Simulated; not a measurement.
# Re2LiAg2Si2, PBE +U: a self-consistent calculation at fixed positions

Program: an electronic-structure code (development build), plane waves with its own PAW datasets. The cell is a stack of two films. It was generated, and needn't be a real material.

## Input

Lengths are in Å, energies in eV and positions fractional. Keys for the starting density, mixing and convergence are left out.

```yaml
crystal:
  lattice:
    - [3.643226, 0.064013, -0.019706]
    - [-0.065391, -3.646446, 0.071533]
    - [-0.046082, -0.163753, 8.560217]
  atoms:
    - { symbol: Re, position: [0.16132, 0.959813, 0.132995] }
    - { symbol: Re, position: [0.650837, 0.533246, 0.11501] }
    - { symbol: Li, position: [0.829346, 0.386566, 0.728726] }
    - { symbol: Ag, position: [0.80932, 0.882398, 0.383158] }
    - { symbol: Ag, position: [0.326083, 0.38455, 0.392233] }
    - { symbol: Si, position: [0.315477, 0.893731, 0.881615] }
    - { symbol: Si, position: [0.316497, 0.88207, 0.561439] }
kpoints:
  mp_grid: { grid: [5, 5, 2], shift: [0.0, 0.0, 0.0] }
magnetization:
  spin_polarized: false
scf:
  occupations: { method: fermi_dirac }
  lower_state_search: "off"
hamiltonian:
  pseudopotentials: { kind: paw }
  xc: pbe
  hubbard:
    projectors: all-electron-ortho-atomic
    sites: [{ species: Re, l: d, u_eff: 2.91 }]
basis:
  ecutwfc: 420
```

## Result

- Free energy: -38380.9435 eV per cell, -5482.9919 eV per atom (its zero depends on the PAW datasets)
- Energy extrapolated to zero smearing: -38380.8841 eV per cell
- Valence electrons: 79
- k-points at the start of the run: 26
- Spin: not polarised

Electrons near each atom are the smooth valence density's integral over a sphere (radii in Å: Re 1.40, Li 1.40, Ag 1.40, Si 1.40). The spheres may overlap, only waves up to 11 Å⁻¹ are summed, and the values aren't ionic charges.

| Atom | Electrons |
|---|---|
| Re 1 | 14.20 |
| Re 2 | 13.92 |
| Li 3 | 2.59 |
| Ag 4 | 18.75 |
| Ag 5 | 18.71 |
| Si 6 | 3.36 |
| Si 7 | 3.71 |

Eigenvalues of the Hubbard occupation matrices (for one spin):

- Re 1 5d: 0.51 0.54 0.59 0.73 0.74
- Re 2 5d: 0.50 0.50 0.57 0.72 0.75

Long-wave Fourier components of the smooth valence density, as its integral over the cell times exp(-iG·r), in electrons:

| h k l | d, Å | Re | Im |
|---|---|---|---|
| 0 0 1 | 8.555 | -8.66 | -36.3 |
| 0 0 2 | 4.277 | 4.80 | 8.33 |
| 0 1 0 | 3.643 | 0.77 | 5.54 |
| 1 0 0 | 3.641 | -2.25 | -1.00 |
| 0 1 1 | 3.399 | 3.62 | 1.91 |
| 1 0 -1 | 3.362 | 0.73 | -0.52 |
| 1 0 1 | 3.339 | 0.13 | 1.20 |
| 0 1 -1 | 3.306 | -4.00 | 4.55 |
| 0 0 3 | 2.852 | 1.70 | -31.8 |
| 0 1 2 | 2.828 | 2.11 | 1.38 |
| 1 0 -2 | 2.786 | -2.29 | -0.96 |
| 1 0 2 | 2.760 | -3.16 | -2.81 |
| 0 1 -2 | 2.722 | -3.62 | 0.06 |
| 1 -1 0 | 2.622 | 25.2 | -3.54 |

This state isn't known to be the ground state.
